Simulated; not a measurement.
# Rb3W, r2SCAN: a self-consistent calculation at fixed positions

Program: an electronic-structure code (development build), plane waves with its own PAW datasets. The cell is a known structure type with other elements put in, at an estimated volume. It was generated, and needn't be a real material.

## Input

Lengths are in Å, energies in eV and positions fractional. Keys for the starting density, mixing and convergence are left out.

```yaml
crystal:
  lattice:
    - [5.490016, 0.0, 0.0]
    - [0.0, 5.490016, 0.0]
    - [0.0, 0.0, 5.490016]
  atoms:
    - { symbol: Rb, position: [0.0, 0.5, 0.5] }
    - { symbol: Rb, position: [0.5, 0.0, 0.5] }
    - { symbol: Rb, position: [0.5, 0.5, 0.0] }
    - { symbol: W, position: [0.0, 0.0, 0.0] }
kpoints:
  mp_grid: { grid: [4, 4, 4], shift: [0.5, 0.5, 0.5] }
magnetization:
  spin_polarized: false
scf:
  occupations: { method: fermi_dirac }
  lower_state_search: "off"
hamiltonian:
  pseudopotentials: { kind: paw }
  xc: r2scan
basis:
  ecutwfc: 500
```

## Result

- Free energy: -20222.7700 eV per cell, -5055.6925 eV per atom (its zero depends on the PAW datasets)
- Energy extrapolated to zero smearing: -20222.6047 eV per cell
- Valence electrons: 41
- k-points at the start of the run: 4
- Spin: not polarised

Electrons near each atom are the smooth valence density's integral over a sphere (radii in Å: Rb 1.40, W 1.40). The spheres may overlap, only waves up to 11 Å⁻¹ are summed, and the values aren't ionic charges.

| Atom | Electrons |
|---|---|
| Rb 1 | 7.49 |
| Rb 2 | 7.49 |
| Rb 3 | 7.49 |
| W 4 | 12.02 |

Long-wave Fourier components of the smooth valence density, as its integral over the cell times exp(-iG·r), in electrons:

| h k l | d, Å | Re | Im |
|---|---|---|---|
| 0 0 1 | 5.490 | 4.74 | 0.00 |
| 0 1 0 | 5.490 | 4.74 | 0.00 |
| 1 0 0 | 5.490 | 4.74 | 0.00 |
| 0 1 1 | 3.882 | 3.86 | 0.00 |
| 0 1 -1 | 3.882 | 3.86 | 0.00 |
| 1 0 1 | 3.882 | 3.86 | 0.00 |
| 1 0 -1 | 3.882 | 3.86 | 0.00 |
| 1 1 0 | 3.882 | 3.86 | 0.00 |
| 1 -1 0 | 3.882 | 3.86 | 0.00 |
| 1 1 1 | 3.170 | 21.1 | 0.00 |
| 1 1 -1 | 3.170 | 21.1 | 0.00 |
| 1 -1 1 | 3.170 | 21.1 | 0.00 |
| 1 -1 -1 | 3.170 | 21.1 | 0.00 |
| 0 0 2 | 2.745 | 17.4 | 0.00 |

This state isn't known to be the ground state.
